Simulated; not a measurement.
# CrCd3F6, r2SCAN: a self-consistent calculation at fixed positions

Program: an electronic-structure code (development build), plane waves with its own PAW datasets. The cell is a known structure type with other elements put in, then strained and with its atoms displaced. It was generated, and needn't be a real material.

## Input

Lengths are in Å, energies in eV and positions fractional. Keys for the starting density, mixing and convergence are left out.

```yaml
crystal:
  lattice:
    - [0.017379, 4.013632, 4.006513]
    - [4.041172, -0.002822, 4.026714]
    - [4.038311, 4.030972, 3.9e-05]
  atoms:
    - { symbol: Cr, position: [0.985733, 0.00646, 0.022246] }
    - { symbol: Cd, position: [0.265712, 0.25702, 0.214739] }
    - { symbol: Cd, position: [0.751241, 0.766285, 0.742131] }
    - { symbol: Cd, position: [0.474556, 0.510953, 0.526537] }
    - { symbol: F, position: [0.809118, 0.206245, 0.191871] }
    - { symbol: F, position: [0.193529, 0.761647, 0.202489] }
    - { symbol: F, position: [0.21326, 0.779364, 0.804616] }
    - { symbol: F, position: [0.777185, 0.178266, 0.808873] }
    - { symbol: F, position: [0.182006, 0.189851, 0.822436] }
    - { symbol: F, position: [0.825018, 0.78941, 0.190263] }
kpoints:
  mp_grid: { grid: [4, 4, 4], shift: [0.0, 0.5, 0.5] }
magnetization:
  spin_polarized: false
scf:
  occupations: { method: methfessel_paxton, width: 0.0789 }
  lower_state_search: "off"
hamiltonian:
  pseudopotentials: { kind: paw }
  xc: r2scan
basis:
  ecutwfc: 500
```

## Result

- Free energy: -33038.0057 eV per cell, -3303.8006 eV per atom (its zero depends on the PAW datasets)
- Energy extrapolated to zero smearing: -33038.0058 eV per cell
- Valence electrons: 116
- k-points at the start of the run: 32
- Spin: not polarised

Electrons near each atom are the smooth valence density's integral over a sphere (radii in Å: Cr 1.40, Cd 1.40, F 0.96). The spheres may overlap, only waves up to 11 Å⁻¹ are summed, and the values aren't ionic charges.

| Atom | Electrons |
|---|---|
| Cr 1 | 21.16 |
| Cd 2 | 18.62 |
| Cd 3 | 18.61 |
| Cd 4 | 18.57 |
| F 5 | 7.06 |
| F 6 | 6.95 |
| F 7 | 6.84 |
| F 8 | 6.84 |
| F 9 | 7.03 |
| F 10 | 7.03 |

Long-wave Fourier components of the smooth valence density, as its integral over the cell times exp(-iG·r), in electrons:

| h k l | d, Å | Re | Im |
|---|---|---|---|
| 0 1 0 | 4.656 | 5.79 | 1.69 |
| 1 1 1 | 4.652 | 4.35 | 1.28 |
| 0 0 1 | 4.652 | 11.3 | 1.34 |
| 1 0 0 | 4.625 | 5.94 | -1.69 |
| 0 1 1 | 4.031 | 8.56 | -5.89 |
| 1 0 1 | 4.024 | 9.21 | -5.23 |
| 1 1 0 | 4.016 | 10.2 | 8.59 |
| 1 1 2 | 2.853 | 40.7 | -3.49 |
| 1 2 1 | 2.852 | 39.6 | -1.04 |
| 0 1 -1 | 2.850 | 41.3 | -5.61 |
| 1 -1 0 | 2.843 | 39.6 | 5.59 |
| 1 0 -1 | 2.838 | 41.4 | 3.24 |
| 2 1 1 | 2.836 | 42.6 | -3.67 |
| 1 2 2 | 2.434 | -0.50 | 2.85 |

This state isn't known to be the ground state.
